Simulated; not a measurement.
# Na3F3O3V, r2SCANh: a self-consistent calculation at fixed positions

Program: an electronic-structure code (development build), plane waves with its own PAW datasets. The cell is a known structure type with other elements put in, at an estimated volume. It was generated, and needn't be a real material.

## Input

Lengths are in Å, energies in eV and positions fractional. Keys for the starting density, mixing and convergence are left out.

```yaml
crystal:
  lattice:
    - [0.0, -3.174044, 4.566265]
    - [2.681948, -1.69756, -4.566265]
    - [5.765458, 0.0, 0.0]
  atoms:
    - { symbol: Na, position: [0.2275, 0.455, 0.3175] }
    - { symbol: F, position: [0.8246, 0.9566, 0.6908] }
    - { symbol: F, position: [0.3526, 0.1772, 0.6908] }
    - { symbol: F, position: [0.132, 0.4846, 0.6908] }
    - { symbol: O, position: [0.2542, 0.1548, 0.1533] }
    - { symbol: O, position: [0.6919, 0.9461, 0.1533] }
    - { symbol: O, position: [0.9006, 0.5925, 0.1533] }
    - { symbol: V, position: [0.0, 0.0, 0.0] }
    - { symbol: Na, position: [0.7349, 0.4698, 0.7953] }
    - { symbol: Na, position: [0.51, 0.02, 0.47] }
kpoints:
  mp_grid: { grid: [3, 3, 2], shift: [0, 0, 0] }
magnetization:
  spin_polarized: false
scf:
  occupations: { method: fermi_dirac, width: 0.1127 }
hamiltonian:
  pseudopotentials: { kind: paw }
  xc: r2scanh
basis:
  ecutwfc: 500
```

## Result

The hybrid ran on the mesh above. Its free energy and density were then corrected to a 4×5×4 mesh, by adding the change that an r2SCAN run showed between the two meshes.

- Free energy: -11523.1122 eV per cell, -1152.3112 eV per atom (its zero depends on the PAW datasets)
- Valence electrons: 79
- k-points at the start of the run: 10
- Spin: not polarised

Electrons near each atom are the smooth valence density's integral over a sphere (radii in Å: Na 1.40, F 0.96, O 0.95, V 1.40). The spheres may overlap, only waves up to 11 Å⁻¹ are summed, and the values aren't ionic charges.

| Atom | Electrons |
|---|---|
| Na 1 | 8.41 |
| F 2 | 6.75 |
| F 3 | 6.75 |
| F 4 | 6.75 |
| O 5 | 5.61 |
| O 6 | 5.61 |
| O 7 | 5.61 |
| V 8 | 13.87 |
| Na 9 | 8.39 |
| Na 10 | 8.46 |

Long-wave Fourier components of the smooth valence density, as its integral over the cell times exp(-iG·r), in electrons:

| h k l | d, Å | Re | Im |
|---|---|---|---|
| 0 0 1 | 4.789 | 3.88 | 3.70 |
| 1 -1 0 | 4.566 | 8.50 | 0.82 |
| 0 1 1 | 4.566 | 8.51 | 0.82 |
| 1 0 0 | 4.566 | 8.50 | -0.82 |
| 1 -1 -1 | 4.000 | 8.53 | -8.57 |
| 0 1 0 | 4.000 | 8.53 | -8.57 |
| 1 0 1 | 4.000 | 8.53 | 8.57 |
| 0 1 2 | 2.879 | 20.7 | -5.89 |
| 1 0 -1 | 2.879 | 20.7 | 5.89 |
| 1 -1 1 | 2.879 | 20.7 | -5.89 |
| 2 -1 0 | 2.780 | 15.5 | 2.04 |
| 1 1 1 | 2.780 | 15.5 | -2.04 |
| 1 -2 -1 | 2.780 | 15.5 | -2.04 |
| 1 -1 -2 | 2.467 | -0.42 | 4.44 |

This state isn't known to be the ground state.
